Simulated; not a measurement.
# Ho2FeO4, r2SCAN: a self-consistent calculation at fixed positions

Program: an electronic-structure code (development build), plane waves with its own PAW datasets. The cell is a known structure type with other elements put in, at an estimated volume. It was generated, and needn't be a real material.

## Input

Lengths are in Å, energies in eV and positions fractional. Keys for the starting density, mixing and convergence are left out.

```yaml
crystal:
  lattice:
    - [0.0, 3.62577926, 0.0]
    - [3.62577926, 0.0, 0.0]
    - [1.81288914, 1.81288914, -5.93854804]
  atoms:
    - { symbol: Ho, position: [0.35538, 0.35538, 0.28924] }
    - { symbol: Ho, position: [0.64462, 0.64462, 0.71076] }
    - { symbol: Fe, position: [0.0, 0.0, 0.0] }
    - { symbol: O, position: [0.5, 0.0, 0.0] }
    - { symbol: O, position: [0.0, 0.5, 0.0] }
    - { symbol: O, position: [0.1579, 0.1579, 0.6842] }
    - { symbol: O, position: [0.8421, 0.8421, 0.3158] }
kpoints:
  mp_grid: { grid: [5, 5, 3], shift: [0.5, 0.5, 0.0] }
magnetization:
  spin_polarized: false
scf:
  occupations: { method: fermi_dirac }
  lower_state_search: standard
hamiltonian:
  pseudopotentials: { kind: paw }
  xc: r2scan
basis:
  ecutwfc: 500
```

## Result

- Free energy: -29424.5295 eV per cell, -4203.5042 eV per atom (its zero depends on the PAW datasets)
- Energy extrapolated to zero smearing: -29424.1395 eV per cell
- Valence electrons: 82
- k-points at the start of the run: 38 (the crystal's symmetry wasn't imposed)
- Spin: not polarised

Electrons near each atom are the smooth valence density's integral over a sphere (radii in Å: Ho 1.40, Fe 1.40, O 0.95). The spheres may overlap, only waves up to 11 Å⁻¹ are summed, and the values aren't ionic charges.

| Atom | Electrons |
|---|---|
| Ho 1 | 18.95 |
| Ho 2 | 18.95 |
| Fe 3 | 18.10 |
| O 4 | 5.89 |
| O 5 | 5.89 |
| O 6 | 5.74 |
| O 7 | 5.74 |

Long-wave Fourier components of the smooth valence density, as its integral over the cell times exp(-iG·r), in electrons:

| h k l | d, Å | Re | Im |
|---|---|---|---|
| 0 0 1 | 5.939 | 12.3 | 0.00 |
| 0 1 0 | 3.468 | -0.67 | 0.00 |
| 1 0 0 | 3.468 | -0.67 | 0.00 |
| 0 1 1 | 3.468 | -0.67 | 0.00 |
| 1 0 1 | 3.468 | -0.67 | 0.00 |
| 0 0 2 | 2.969 | -9.58 | 0.00 |
| 0 1 -1 | 2.674 | 25.2 | 0.00 |
| 1 0 -1 | 2.674 | 25.2 | 0.00 |
| 0 1 2 | 2.674 | 25.2 | 0.00 |
| 1 0 2 | 2.674 | 25.2 | 0.00 |
| 1 -1 0 | 2.564 | 34.5 | 0.00 |
| 1 1 1 | 2.564 | 34.5 | 0.00 |
| 1 1 0 | 2.354 | -6.28 | 0.00 |
| 1 -1 1 | 2.354 | -6.28 | 0.00 |

This state isn't known to be the ground state.
